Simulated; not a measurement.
# NbGa, PBE: a self-consistent calculation at fixed positions

Program: an electronic-structure code (development build), plane waves with its own PAW datasets. The cell is a known structure type with other elements put in, at an estimated volume. It was generated, and needn't be a real material.

## Input

Lengths are in Å, energies in eV and positions fractional. Keys for the starting density, mixing and convergence are left out.

```yaml
crystal:
  lattice:
    - [0.0, 2.551488, 2.551488]
    - [2.551488, 0.0, 2.551488]
    - [2.551488, 2.551488, 0.0]
  atoms:
    - { symbol: Nb, position: [0.0, 0.0, 0.0] }
    - { symbol: Ga, position: [0.5, 0.5, 0.5] }
kpoints:
  mp_grid: { grid: [6, 6, 6], shift: [0.0, 0.0, 0.0] }
magnetization:
  spin_polarized: false
scf:
  occupations: { method: gaussian, width: 0.1494 }
  lower_state_search: "off"
hamiltonian:
  pseudopotentials: { kind: paw }
  xc: pbe
basis:
  ecutwfc: 420
```

## Result

- Free energy: -8335.1402 eV per cell, -4167.5701 eV per atom (its zero depends on the PAW datasets)
- Energy extrapolated to zero smearing: -8335.1377 eV per cell
- Valence electrons: 26
- k-points at the start of the run: 16
- Spin: not polarised

Electrons near each atom are the smooth valence density's integral over a sphere (radii in Å: Nb 1.40, Ga 1.40). The spheres may overlap, only waves up to 11 Å⁻¹ are summed, and the values aren't ionic charges.

| Atom | Electrons |
|---|---|
| Nb 1 | 11.47 |
| Ga 2 | 12.67 |

Long-wave Fourier components of the smooth valence density, as its integral over the cell times exp(-iG·r), in electrons:

| h k l | d, Å | Re | Im |
|---|---|---|---|
| 0 0 1 | 2.946 | -2.40 | 0.00 |
| 0 1 0 | 2.946 | -2.40 | 0.00 |
| 1 0 0 | 2.946 | -2.40 | 0.00 |
| 1 1 1 | 2.946 | -2.40 | 0.00 |
| 0 1 1 | 2.551 | 13.7 | 0.00 |
| 1 0 1 | 2.551 | 13.7 | 0.00 |
| 1 1 0 | 2.551 | 13.7 | 0.00 |
| 1 2 1 | 1.804 | 9.33 | 0.00 |
| 2 1 1 | 1.804 | 9.33 | 0.00 |
| 0 1 -1 | 1.804 | 9.33 | 0.00 |
| 1 0 -1 | 1.804 | 9.33 | 0.00 |
| 1 1 2 | 1.804 | 9.33 | 0.00 |
| 1 -1 0 | 1.804 | 9.33 | 0.00 |
| 0 1 2 | 1.539 | -3.46 | 0.00 |

This state isn't known to be the ground state.
